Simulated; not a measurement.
# SeO, revPBE: a self-consistent calculation at fixed positions

Program: an electronic-structure code (development build), plane waves with its own PAW datasets. The system is an isolated atom, molecule or cluster in a periodic box.

## Input

Lengths are in Å, energies in eV and positions fractional. Keys for the starting density, mixing and convergence are left out.

```yaml
crystal:
  lattice:
    - [13.219701, 0.0, 0.0]
    - [0.0, 12.125431, 0.0]
    - [0.0, 0.0, 9.898415]
  atoms:
    - { symbol: Se, position: [0.375708, 0.821458, 0.799952] }
    - { symbol: O, position: [0.256251, 0.944295, 0.890284] }
kpoints:
  mp_grid: { grid: [1, 1, 1], shift: [0.0, 0.0, 0.0] }
magnetization:
  spin_polarized: false
scf:
  occupations: { method: cold, width: 0.2046 }
  lower_state_search: "off"
hamiltonian:
  pseudopotentials: { kind: paw }
  xc: revpbe
basis:
  ecutwfc: 420
```

## Result

- Free energy: -6035.9453 eV per cell, -3017.9727 eV per atom (its zero depends on the PAW datasets)
- Energy extrapolated to zero smearing: -6035.9006 eV per cell
- Valence electrons: 22
- k-points at the start of the run: 1
- Spin: not polarised

Electrons near each atom are the smooth valence density's integral over a sphere (radii in Å: Se 1.40, O 0.95). The spheres may overlap, only waves up to 11 Å⁻¹ are summed, and the values aren't ionic charges.

| Atom | Electrons |
|---|---|
| Se 1 | 14.39 |
| O 2 | 5.13 |

Long-wave Fourier components of the smooth valence density, as its integral over the cell times exp(-iG·r), in electrons:

| h k l | d, Å | Re | Im |
|---|---|---|---|
| 1 0 0 | 13.220 | -11.2 | -17.0 |
| 0 1 0 | 12.125 | 12.4 | 15.9 |
| 0 0 1 | 9.898 | 9.30 | 18.2 |
| 1 1 0 | 8.936 | 6.69 | -19.8 |
| 1 -1 0 | 8.936 | -16.4 | -0.53 |
| 1 0 1 | 7.923 | 10.2 | -17.8 |
| 1 0 -1 | 7.923 | -17.1 | 2.36 |
| 0 1 1 | 7.668 | -7.65 | 15.2 |
| 0 1 -1 | 7.668 | 20.1 | -3.92 |
| 1 1 1 | 6.633 | 19.2 | -2.84 |
| 1 1 -1 | 6.633 | -13.6 | -14.0 |
| 1 -1 1 | 6.633 | -7.04 | -16.9 |
| 1 -1 -1 | 6.633 | -4.73 | 11.7 |
| 2 0 0 | 6.610 | -5.62 | 14.8 |

This state isn't known to be the ground state.
